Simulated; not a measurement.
# Mn3Rh3As3, r2SCAN: a self-consistent calculation at fixed positions

Program: an electronic-structure code (development build), plane waves with its own PAW datasets. The cell is strained, with displaced atoms. It was generated, and needn't be a real material.

## Input

Lengths are in Å, energies in eV and positions fractional. Keys for the starting density, mixing and convergence are left out.

```yaml
crystal:
  lattice:
    - [6.544056, -0.074279, -0.032132]
    - [-3.336356, 5.754056, 0.029614]
    - [-0.018411, 0.008963, 3.754566]
  atoms:
    - { symbol: Mn, position: [0.592831, 0.00228, 0.501063] }
    - { symbol: Mn, position: [0.411601, 0.41628, 0.496399] }
    - { symbol: Mn, position: [0.989829, 0.580925, 0.50356] }
    - { symbol: Rh, position: [0.250597, 0.003786, 0.010722] }
    - { symbol: Rh, position: [0.745694, 0.743056, 0.997789] }
    - { symbol: Rh, position: [0.999397, 0.249364, 0.990294] }
    - { symbol: As, position: [0.009849, 0.99444, 0.507864] }
    - { symbol: As, position: [0.334088, 0.669299, 0.003508] }
    - { symbol: As, position: [0.666649, 0.337541, 0.000756] }
kpoints:
  mp_grid: { grid: [3, 3, 5], shift: [0.5, 0.5, 0.5] }
magnetization:
  spin_polarized: false
scf:
  occupations: { method: gaussian, width: 0.0103 }
  lower_state_search: "off"
hamiltonian:
  pseudopotentials: { kind: paw }
  xc: r2scan
basis:
  ecutwfc: 500
```

## Result

- Free energy: -45548.4421 eV per cell, -5060.9380 eV per atom (its zero depends on the PAW datasets)
- Energy extrapolated to zero smearing: -45548.4418 eV per cell
- Valence electrons: 141
- k-points at the start of the run: 23
- Spin: not polarised

Electrons near each atom are the smooth valence density's integral over a sphere (radii in Å: Mn 1.40, Rh 1.40, As 1.40). The spheres may overlap, only waves up to 11 Å⁻¹ are summed, and the values aren't ionic charges.

| Atom | Electrons |
|---|---|
| Mn 1 | 14.14 |
| Mn 2 | 14.18 |
| Mn 3 | 14.19 |
| Rh 4 | 16.45 |
| Rh 5 | 16.42 |
| Rh 6 | 16.35 |
| As 7 | 14.53 |
| As 8 | 14.28 |
| As 9 | 14.33 |

Long-wave Fourier components of the smooth valence density, as the integral over the cell of the density times exp(-iG·r), in electrons:

| h k l | d, Å | Re | Im |
|---|---|---|---|
| 1 -1 0 | 5.734 | 6.10 | -1.40 |
| 0 1 0 | 5.716 | 4.23 | -0.02 |
| 1 0 0 | 5.624 | 5.08 | 0.44 |
| 0 0 1 | 3.754 | 13.9 | 0.43 |
| 1 -2 0 | 3.326 | 6.17 | -2.91 |
| 2 -1 0 | 3.271 | 6.42 | -1.06 |
| 1 1 0 | 3.261 | 6.18 | -4.08 |
| 1 -1 -1 | 3.157 | -0.68 | 0.05 |
| 0 1 1 | 3.145 | -1.78 | -0.12 |
| 0 1 -1 | 3.131 | -2.60 | -0.04 |
| 1 0 -1 | 3.131 | -1.39 | -1.94 |
| 1 -1 1 | 3.126 | -2.96 | 0.61 |
| 1 0 1 | 3.114 | -3.81 | 1.49 |
| 2 -2 0 | 2.867 | 7.67 | -2.40 |

This state isn't known to be the ground state. Spin polarisation was switched off, and a magnetic state may lie much lower.
